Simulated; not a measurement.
# Cu2S8K4Nb2, PBE: a self-consistent calculation at fixed positions

Program: an electronic-structure code (development build), plane waves with its own PAW datasets. The cell matches entry 8103944 of the Crystallography Open Database, at 0.974 times its volume per atom.

## Input

Lengths are in Å, energies in eV and positions fractional. Keys for the starting density, mixing and convergence are left out.

```yaml
crystal:
  lattice:
    - [-5.536173, 0.0, 0.0]
    - [2.768087, 0.0, 11.461911]
    - [2.768087, 6.508597, 0.0]
  atoms:
    - { symbol: Cu, position: [0.625, 0.25, 0.25] }
    - { symbol: Cu, position: [0.375, 0.75, 0.75] }
    - { symbol: S, position: [0.31896, 0.36206, 0.04806] }
    - { symbol: S, position: [0.0431, 0.36206, 0.45194] }
    - { symbol: S, position: [0.40884, 0.13794, 0.45194] }
    - { symbol: S, position: [0.7291, 0.13794, 0.04806] }
    - { symbol: S, position: [0.68104, 0.63794, 0.95194] }
    - { symbol: S, position: [0.9569, 0.63794, 0.54806] }
    - { symbol: S, position: [0.59116, 0.86206, 0.54806] }
    - { symbol: S, position: [0.2709, 0.86206, 0.95194] }
    - { symbol: K, position: [0.30346, 0.60692, 0.25] }
    - { symbol: K, position: [0.94654, 0.89308, 0.25] }
    - { symbol: K, position: [0.69654, 0.39308, 0.75] }
    - { symbol: K, position: [0.05346, 0.10692, 0.75] }
    - { symbol: Nb, position: [0.125, 0.25, 0.25] }
    - { symbol: Nb, position: [0.875, 0.75, 0.75] }
kpoints:
  mp_grid: { grid: [4, 2, 3], shift: [0.0, 0.5, 0.5] }
magnetization:
  spin_polarized: false
scf:
  occupations: { method: fermi_dirac }
  lower_state_search: "off"
hamiltonian:
  pseudopotentials: { kind: paw }
  xc: pbe
basis:
  ecutwfc: 420
```

## Result

- Free energy: -35739.6301 eV per cell, -2233.7269 eV per atom (its zero depends on the PAW datasets)
- Energy extrapolated to zero smearing: -35739.6301 eV per cell
- Valence electrons: 148
- k-points at the start of the run: 12
- Spin: not polarised

Electrons near each atom are the smooth valence density's integral over a sphere (radii in Å: Cu 1.40, S 1.32, K 1.40, Nb 1.40). The spheres may overlap, only waves up to 11 Å⁻¹ are summed, and the values aren't ionic charges.

| Atom | Electrons |
|---|---|
| Cu 1 | 18.79 |
| Cu 2 | 18.79 |
| S 3 | 5.44 |
| S 4 | 5.44 |
| S 5 | 5.44 |
| S 6 | 5.44 |
| S 7 | 5.44 |
| S 8 | 5.44 |
| S 9 | 5.44 |
| S 10 | 5.44 |
| K 11 | 7.82 |
| K 12 | 7.82 |
| K 13 | 7.82 |
| K 14 | 7.82 |
| Nb 15 | 11.82 |
| Nb 16 | 11.82 |

Long-wave Fourier components of the smooth valence density, as its integral over the cell times exp(-iG·r), in electrons:

| h k l | d, Å | Re | Im |
|---|---|---|---|
| 0 2 0 | 5.731 | -55.8 | 0.00 |
| 0 1 1 | 5.660 | -46.5 | 0.00 |
| 0 1 -1 | 5.660 | 46.5 | 0.00 |
| 1 0 0 | 4.973 | -5.45 | 0.00 |
| 1 0 -1 | 4.973 | -5.45 | 0.00 |
| 1 -1 0 | 4.973 | -5.45 | 0.00 |
| 1 -1 -1 | 4.973 | 5.45 | 0.00 |
| 1 1 0 | 4.239 | 15.5 | 0.00 |
| 1 1 -1 | 4.239 | -15.5 | 0.00 |
| 1 -2 0 | 4.239 | 15.5 | 0.00 |
| 1 -2 -1 | 4.239 | 15.5 | 0.00 |
| 1 2 0 | 3.408 | 9.27 | 0.00 |
| 1 2 -1 | 3.408 | 9.27 | 0.00 |
| 1 -3 0 | 3.408 | 9.27 | 0.00 |

This state isn't known to be the ground state.
